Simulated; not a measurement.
# Bi2K6, PBE: a self-consistent calculation at fixed positions

Program: an electronic-structure code (development build), plane waves with its own PAW datasets. The cell is a known structure type with other elements put in, then strained and with its atoms displaced. It was generated, and needn't be a real material.

## Input

Lengths are in Å, energies in eV and positions fractional. Keys for the starting density, mixing and convergence are left out.

```yaml
crystal:
  lattice:
    - [6.056245, 0.091157, -0.104272]
    - [-2.949178, 5.250337, 0.067766]
    - [-0.184792, 0.031985, 10.616633]
  atoms:
    - { symbol: Bi, position: [0.448596, 0.743038, 0.264667] }
    - { symbol: Bi, position: [0.714532, 0.309309, 0.787255] }
    - { symbol: K, position: [0.076, 0.995672, 0.278702] }
    - { symbol: K, position: [0.050655, 0.04097, 0.708509] }
    - { symbol: K, position: [0.337142, 0.595792, 0.607746] }
    - { symbol: K, position: [0.678278, 0.303554, 0.099719] }
    - { symbol: K, position: [0.294956, 0.700285, 0.918648] }
    - { symbol: K, position: [0.592989, 0.284162, 0.417234] }
kpoints:
  mp_grid: { grid: [4, 4, 2], shift: [0.0, 0.0, 0.0] }
magnetization:
  spin_polarized: false
scf:
  occupations: { method: fermi_dirac, width: 0.0103 }
  lower_state_search: "off"
hamiltonian:
  pseudopotentials: { kind: paw }
  xc: pbe
basis:
  ecutwfc: 420
```

## Result

- Free energy: -34021.6208 eV per cell, -4252.7026 eV per atom (its zero depends on the PAW datasets)
- Energy extrapolated to zero smearing: -34021.6208 eV per cell
- Valence electrons: 84
- k-points at the start of the run: 20
- Spin: not polarised

Electrons near each atom are the smooth valence density's integral over a sphere (radii in Å: Bi 1.40, K 1.40). The spheres may overlap, only waves up to 11 Å⁻¹ are summed, and the values aren't ionic charges.

| Atom | Electrons |
|---|---|
| Bi 1 | 12.93 |
| Bi 2 | 12.92 |
| K 3 | 7.87 |
| K 4 | 7.86 |
| K 5 | 7.84 |
| K 6 | 7.86 |
| K 7 | 7.85 |
| K 8 | 7.86 |

Long-wave Fourier components of the smooth valence density, as the integral over the cell of the density times exp(-iG·r), in electrons:

| h k l | d, Å | Re | Im |
|---|---|---|---|
| 0 0 1 | 10.612 | -1.35 | -0.20 |
| 1 0 0 | 5.323 | -16.1 | 0.09 |
| 0 0 2 | 5.306 | -24.9 | 5.28 |
| 0 1 0 | 5.294 | -3.01 | -3.61 |
| 1 -1 0 | 5.187 | -14.0 | 0.49 |
| 1 0 -1 | 4.811 | 4.81 | -5.62 |
| 0 1 1 | 4.750 | 9.42 | -6.37 |
| 0 1 -1 | 4.724 | -13.1 | 6.42 |
| 1 -1 -1 | 4.722 | -13.5 | 2.21 |
| 1 0 1 | 4.707 | -2.12 | 14.6 |
| 1 -1 1 | 4.600 | -8.39 | -6.45 |
| 1 0 -2 | 3.810 | -2.24 | 1.91 |
| 1 -1 -2 | 3.772 | -10.6 | 4.61 |
| 0 1 2 | 3.760 | -10.7 | 0.30 |

This state isn't known to be the ground state.
